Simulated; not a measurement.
# Mn2Sn4, r2SCAN with spin-orbit coupling: a self-consistent calculation at fixed positions

Program: an electronic-structure code (development build), plane waves with its own PAW datasets. The cell matches entry 1538365 of the Crystallography Open Database, at 1.044 times its volume per atom.

## Input

Lengths are in Å, energies in eV and positions fractional. Keys for the starting density, mixing and convergence are left out.

```yaml
crystal:
  lattice:
    - [0.0, 0.0, 5.503404]
    - [3.371025, -3.371025, 2.751702]
    - [3.371025, 3.371025, -2.751702]
  atoms:
    - { symbol: Mn, position: [0.25, 0.0, 0.0] }
    - { symbol: Mn, position: [0.75, 0.0, 0.0] }
    - { symbol: Sn, position: [0.659, 0.5, 0.818] }
    - { symbol: Sn, position: [0.159, 0.182, 0.5] }
    - { symbol: Sn, position: [0.341, 0.5, 0.182] }
    - { symbol: Sn, position: [0.841, 0.818, 0.5] }
kpoints:
  mp_grid: { grid: [4, 4, 4], shift: [0.0, 0.0, 0.0] }
magnetization:
  noncollinear: true
  spin_orbit: true
scf:
  occupations: { method: fermi_dirac }
hamiltonian:
  pseudopotentials: { kind: paw_fr }
  xc: r2scan
basis:
  ecutwfc: 500
```

## Result

- Free energy: -31916.8397 eV per cell, -5319.4733 eV per atom (its zero depends on the PAW datasets)
- Energy extrapolated to zero smearing: -31916.7369 eV per cell
- Valence electrons: 86
- k-points at the start of the run: 64 (the crystal's symmetry wasn't imposed)
- Spin: spinor wavefunctions, with every site's spin moment under 0.01 μB

Electrons near each atom are the smooth valence density's integral over a sphere (radii in Å: Mn 1.40, Sn 1.40). The spheres may overlap, only waves up to 11 Å⁻¹ are summed, and the values aren't ionic charges.

| Atom | Electrons |
|---|---|
| Mn 1 | 14.35 |
| Mn 2 | 14.35 |
| Sn 3 | 12.21 |
| Sn 4 | 12.21 |
| Sn 5 | 12.21 |
| Sn 6 | 12.21 |

Long-wave Fourier components of the smooth valence density, as its integral over the cell times exp(-iG·r), in electrons:

| h k l | d, Å | Re | Im |
|---|---|---|---|
| 0 0 1 | 4.767 | 12.8 | 0.00 |
| 0 1 0 | 4.767 | 12.8 | 0.00 |
| 0 1 1 | 3.371 | 7.51 | 0.00 |
| 0 1 -1 | 3.371 | 7.51 | 0.00 |
| 2 1 -1 | 2.752 | 10.5 | 0.00 |
| 1 0 1 | 2.644 | -22.1 | 0.00 |
| 1 0 -2 | 2.644 | 22.1 | 0.00 |
| 1 1 1 | 2.644 | 22.1 | 0.00 |
| 1 1 -2 | 2.644 | -22.1 | 0.00 |
| 1 2 0 | 2.644 | -22.1 | 0.00 |
| 1 2 -1 | 2.644 | 22.1 | 0.00 |
| 1 -1 0 | 2.644 | 22.1 | 0.00 |
| 1 -1 -1 | 2.644 | -22.1 | 0.00 |
| 0 0 2 | 2.384 | 21.9 | 0.00 |

A later search on this cell and these settings reached a lower state, so the state above isn't the ground state.
